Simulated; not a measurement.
# S2CrK, PBE0: a self-consistent calculation at fixed positions

Program: an electronic-structure code (development build), plane waves with its own PAW datasets. The cell is a known structure type with other elements put in, then strained and with its atoms displaced. It was generated, and needn't be a real material.

## Input

Lengths are in Å, energies in eV and positions fractional. Keys for the starting density, mixing and convergence are left out.

```yaml
crystal:
  lattice:
    - [0.035062, 3.660121, -0.048456]
    - [3.09831, -1.799693, -0.037888]
    - [-0.880119, 1.914185, -7.051959]
  atoms:
    - { symbol: S, position: [0.789089, 0.745487, 0.187315], spin: 0.0 }
    - { symbol: S, position: [0.241596, 0.259071, 0.817765], spin: 0.0 }
    - { symbol: Cr, position: [0.509605, 0.004341, 0.998357], spin: 3.0 }
    - { symbol: K, position: [0.005629, 0.513737, 0.489486], spin: 0.0 }
kpoints:
  mp_grid: { grid: [4, 4, 2], shift: [0, 0, 0] }
magnetization:
  spin_polarized: true
scf:
  occupations: { method: fermi_dirac }
hamiltonian:
  pseudopotentials: { kind: paw }
  xc: pbe0
basis:
  ecutwfc: 420
```

## Result

The hybrid ran on the mesh above. Its free energy and density were then corrected to a 6×6×3 mesh, by adding the change that a PBE run showed between the two meshes.

- Free energy: -6725.9537 eV per cell, -1681.4884 eV per atom (its zero depends on the PAW datasets)
- Valence electrons: 35
- k-points at the start of the run: 20
- Spin: collinear
- Total spin moment of the cell: about 3.0 μB

Electrons near each atom are the smooth valence density's integral over a sphere (radii in Å: S 1.32, Cr 1.40, K 1.40). The spheres may overlap, only waves up to 11 Å⁻¹ are summed, and the values aren't ionic charges. The spin moments are the program's own, from other spheres that don't overlap.

| Atom | Electrons | Spin moment, μB |
|---|---|---|
| S 1 | 5.44 | -0.10 |
| S 2 | 5.44 | -0.10 |
| Cr 3 | 13.18 | 2.88 |
| K 4 | 7.91 | 0.00 |

Long-wave Fourier components of the smooth valence density, as its integral over the cell times exp(-iG·r), in electrons:

| h k l | d, Å | Re | Im |
|---|---|---|---|
| 0 0 1 | 7.042 | 9.16 | -0.46 |
| 0 0 2 | 3.521 | 11.1 | 1.11 |
| 1 0 0 | 3.125 | -3.44 | 0.32 |
| 0 1 0 | 3.098 | 4.04 | 0.20 |
| 1 -1 1 | 3.097 | -3.09 | 0.70 |
| 1 0 1 | 3.082 | -9.21 | -0.31 |
| 1 -1 0 | 2.998 | -9.09 | -0.39 |
| 0 1 -1 | 2.955 | 9.26 | -1.12 |
| 0 1 1 | 2.730 | 17.3 | -0.37 |
| 1 -1 2 | 2.695 | -16.6 | -0.32 |
| 1 0 -1 | 2.674 | -16.6 | 1.35 |
| 1 0 2 | 2.595 | -1.64 | 0.42 |
| 1 -1 -1 | 2.512 | -1.95 | 0.16 |
| 0 1 -2 | 2.461 | 1.65 | 0.45 |

This state isn't known to be the ground state. A hybrid can settle in a wrong state on a partly filled d or f shell, so these values are doubtful.
